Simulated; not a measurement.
# YbTe, PBE: a self-consistent calculation at fixed positions

Program: an electronic-structure code (development build), plane waves with its own PAW datasets. The cell is strained, with displaced atoms. It was generated, and needn't be a real material.

## Input

Lengths are in Å, energies in eV and positions fractional. Keys for the starting density, mixing and convergence are left out.

```yaml
crystal:
  lattice:
    - [0.005766, 3.114791, 3.121778]
    - [3.19776, -0.015296, 3.142841]
    - [3.200161, 3.138254, -0.017697]
  atoms:
    - { symbol: Yb, position: [0.977621, 0.013313, 0.006879] }
    - { symbol: Te, position: [0.495381, 0.514936, 0.493328] }
kpoints:
  mp_grid: { grid: [5, 5, 5], shift: [0.0, 0.5, 0.0] }
magnetization:
  spin_polarized: true
scf:
  occupations: { method: methfessel_paxton, width: 0.0253 }
hamiltonian:
  pseudopotentials: { kind: paw }
  xc: pbe
basis:
  ecutwfc: 420
```

## Result

- Free energy: -20778.0157 eV per cell, -10389.0079 eV per atom (its zero depends on the PAW datasets)
- Energy extrapolated to zero smearing: -20778.0157 eV per cell
- Valence electrons: 40
- k-points at the start of the run: 63
- Spin: collinear, with every site's spin moment under 0.01 μB

Electrons near each atom are the smooth valence density's integral over a sphere (radii in Å: Yb 1.40, Te 1.40). The spheres may overlap, only waves up to 11 Å⁻¹ are summed, and the values aren't ionic charges.

| Atom | Electrons |
|---|---|
| Yb 1 | 22.03 |
| Te 2 | 14.26 |

Long-wave Fourier components of the smooth valence density, as the integral over the cell of the density times exp(-iG·r), in electrons:

| h k l | d, Å | Re | Im |
|---|---|---|---|
| 0 0 1 | 3.662 | 7.20 | -1.26 |
| 0 1 0 | 3.658 | 7.20 | -0.49 |
| 1 1 1 | 3.634 | 7.21 | 0.50 |
| 1 0 0 | 3.626 | 7.03 | 2.24 |
| 0 1 1 | 3.196 | 26.9 | -2.68 |
| 1 1 0 | 3.141 | 26.6 | 0.33 |
| 1 0 1 | 3.134 | 26.5 | 2.34 |
| 1 2 1 | 2.241 | 20.2 | -1.74 |
| 1 1 2 | 2.241 | 20.3 | -0.26 |
| 1 0 -1 | 2.239 | 20.0 | 2.36 |
| 1 -1 0 | 2.235 | 19.8 | 3.81 |
| 0 1 -1 | 2.232 | 20.1 | -1.47 |
| 2 1 1 | 2.205 | 19.8 | 2.07 |
| 0 1 2 | 1.924 | 5.73 | -1.89 |

This state isn't known to be the ground state.
